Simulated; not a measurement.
# Hg2Co4, PBE: a self-consistent calculation at fixed positions

Program: an electronic-structure code (development build), plane waves with its own PAW datasets. The cell is a known structure type with other elements put in, at an estimated volume. It was generated, and needn't be a real material.

## Input

Lengths are in Å, energies in eV and positions fractional. Keys for the starting density, mixing and convergence are left out.

```yaml
crystal:
  lattice:
    - [3.331394, 0.0, 0.0]
    - [0.0, 3.331394, 0.0]
    - [0.0, 0.0, 9.455359]
  atoms:
    - { symbol: Hg, position: [0.25, 0.75, 0.25] }
    - { symbol: Hg, position: [0.75, 0.25, 0.75] }
    - { symbol: Co, position: [0.25, 0.25, 0.3904] }
    - { symbol: Co, position: [0.25, 0.25, 0.8904] }
    - { symbol: Co, position: [0.75, 0.75, 0.6096] }
    - { symbol: Co, position: [0.75, 0.75, 0.1096] }
kpoints:
  mp_grid: { grid: [5, 5, 2], shift: [0.0, 0.0, 0.5] }
magnetization:
  spin_polarized: false
scf:
  occupations: { method: fermi_dirac }
  lower_state_search: "off"
hamiltonian:
  pseudopotentials: { kind: paw }
  xc: pbe
basis:
  ecutwfc: 420
```

## Result

- Free energy: -48114.6022 eV per cell, -8019.1004 eV per atom (its zero depends on the PAW datasets)
- Energy extrapolated to zero smearing: -48114.2841 eV per cell
- Valence electrons: 108
- k-points at the start of the run: 6
- Spin: not polarised

Electrons near each atom are the smooth valence density's integral over a sphere (radii in Å: Hg 1.40, Co 1.39). The spheres may overlap, only waves up to 11 Å⁻¹ are summed, and the values aren't ionic charges.

| Atom | Electrons |
|---|---|
| Hg 1 | 19.57 |
| Hg 2 | 19.57 |
| Co 3 | 17.12 |
| Co 4 | 17.12 |
| Co 5 | 17.12 |
| Co 6 | 17.12 |

Long-wave Fourier components of the smooth valence density, as its integral over the cell times exp(-iG·r), in electrons:

| h k l | d, Å | Re | Im |
|---|---|---|---|
| 0 0 2 | 4.728 | -21.1 | 0.00 |
| 0 1 1 | 3.142 | 25.8 | 0.00 |
| 0 1 -1 | 3.142 | -25.8 | 0.00 |
| 1 0 1 | 3.142 | -25.8 | 0.00 |
| 1 0 -1 | 3.142 | 25.8 | 0.00 |
| 0 1 2 | 2.723 | 46.9 | 0.00 |
| 0 1 -2 | 2.723 | -46.9 | 0.00 |
| 1 0 2 | 2.723 | 46.9 | 0.00 |
| 1 0 -2 | 2.723 | -46.9 | 0.00 |
| 0 0 4 | 2.364 | -21.2 | 0.00 |
| 1 1 0 | 2.356 | -24.2 | 0.00 |
| 1 -1 0 | 2.356 | 24.2 | 0.00 |
| 0 1 3 | 2.289 | -18.7 | 0.00 |
| 0 1 -3 | 2.289 | 18.7 | 0.00 |

This state isn't known to be the ground state.
